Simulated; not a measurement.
# ReO6MgTe2, PBE: a self-consistent calculation at fixed positions

Program: an electronic-structure code (development build), plane waves with its own PAW datasets. The cell is a known structure type with other elements put in, then strained and with its atoms displaced. It was generated, and needn't be a real material.

## Input

Lengths are in Å, energies in eV and positions fractional. Keys for the starting density, mixing and convergence are left out.

```yaml
crystal:
  lattice:
    - [0.005984, 5.702135, 0.026753]
    - [5.579472, 0.005984, 0.073104]
    - [2.740741, 2.835034, -4.200823]
  atoms:
    - { symbol: Re, position: [0.977491, 0.000851, 0.02431] }
    - { symbol: O, position: [0.234984, 0.265566, 0.010029] }
    - { symbol: O, position: [0.254116, 0.747742, 0.99258] }
    - { symbol: O, position: [0.742417, 0.753299, 0.008622] }
    - { symbol: O, position: [0.728115, 0.236183, 0.038955] }
    - { symbol: Mg, position: [0.497694, 0.493264, 0.025947] }
    - { symbol: O, position: [0.232442, 0.254872, 0.528907] }
    - { symbol: O, position: [0.738501, 0.756384, 0.498278] }
    - { symbol: Te, position: [0.788151, 0.271435, 0.462264] }
    - { symbol: Te, position: [0.242886, 0.750463, 0.516701] }
kpoints:
  mp_grid: { grid: [4, 4, 4], shift: [0.5, 0.5, 0.5] }
magnetization:
  spin_polarized: false
scf:
  occupations: { method: fermi_dirac }
  lower_state_search: "off"
hamiltonian:
  pseudopotentials: { kind: paw }
  xc: pbe
basis:
  ecutwfc: 420
```

## Result

- Free energy: -30150.0645 eV per cell, -3015.0065 eV per atom (its zero depends on the PAW datasets)
- Energy extrapolated to zero smearing: -30149.9545 eV per cell
- Valence electrons: 93
- k-points at the start of the run: 32
- Spin: not polarised

Electrons near each atom are the smooth valence density's integral over a sphere (radii in Å: Re 1.40, O 0.95, Mg 1.40, Te 1.40). The spheres may overlap, only waves up to 11 Å⁻¹ are summed, and the values aren't ionic charges.

| Atom | Electrons |
|---|---|
| Re 1 | 13.89 |
| O 2 | 5.57 |
| O 3 | 5.54 |
| O 4 | 5.61 |
| O 5 | 5.64 |
| Mg 6 | 9.89 |
| O 7 | 5.52 |
| O 8 | 5.54 |
| Te 9 | 13.63 |
| Te 10 | 13.63 |

Long-wave Fourier components of the smooth valence density, as its integral over the cell times exp(-iG·r), in electrons:

| h k l | d, Å | Re | Im |
|---|---|---|---|
| 1 0 0 | 4.755 | 5.83 | 1.07 |
| 0 1 0 | 4.719 | 1.28 | -0.23 |
| 1 0 1 | 4.715 | 5.36 | 1.08 |
| 0 1 1 | 4.610 | -0.51 | -0.71 |
| 0 0 1 | 4.250 | 5.74 | -5.18 |
| 1 1 1 | 3.991 | 5.67 | 1.49 |
| 1 -1 0 | 3.983 | 5.39 | 4.46 |
| 1 1 0 | 2.946 | 23.5 | -1.14 |
| 1 -1 1 | 2.923 | 24.0 | 0.37 |
| 1 -1 -1 | 2.889 | 23.2 | 0.53 |
| 1 1 2 | 2.874 | 23.4 | -2.66 |
| 2 0 1 | 2.851 | 23.1 | -2.17 |
| 0 2 1 | 2.789 | 23.0 | -2.84 |
| 0 1 -1 | 2.552 | 4.16 | -0.69 |

This state isn't known to be the ground state.
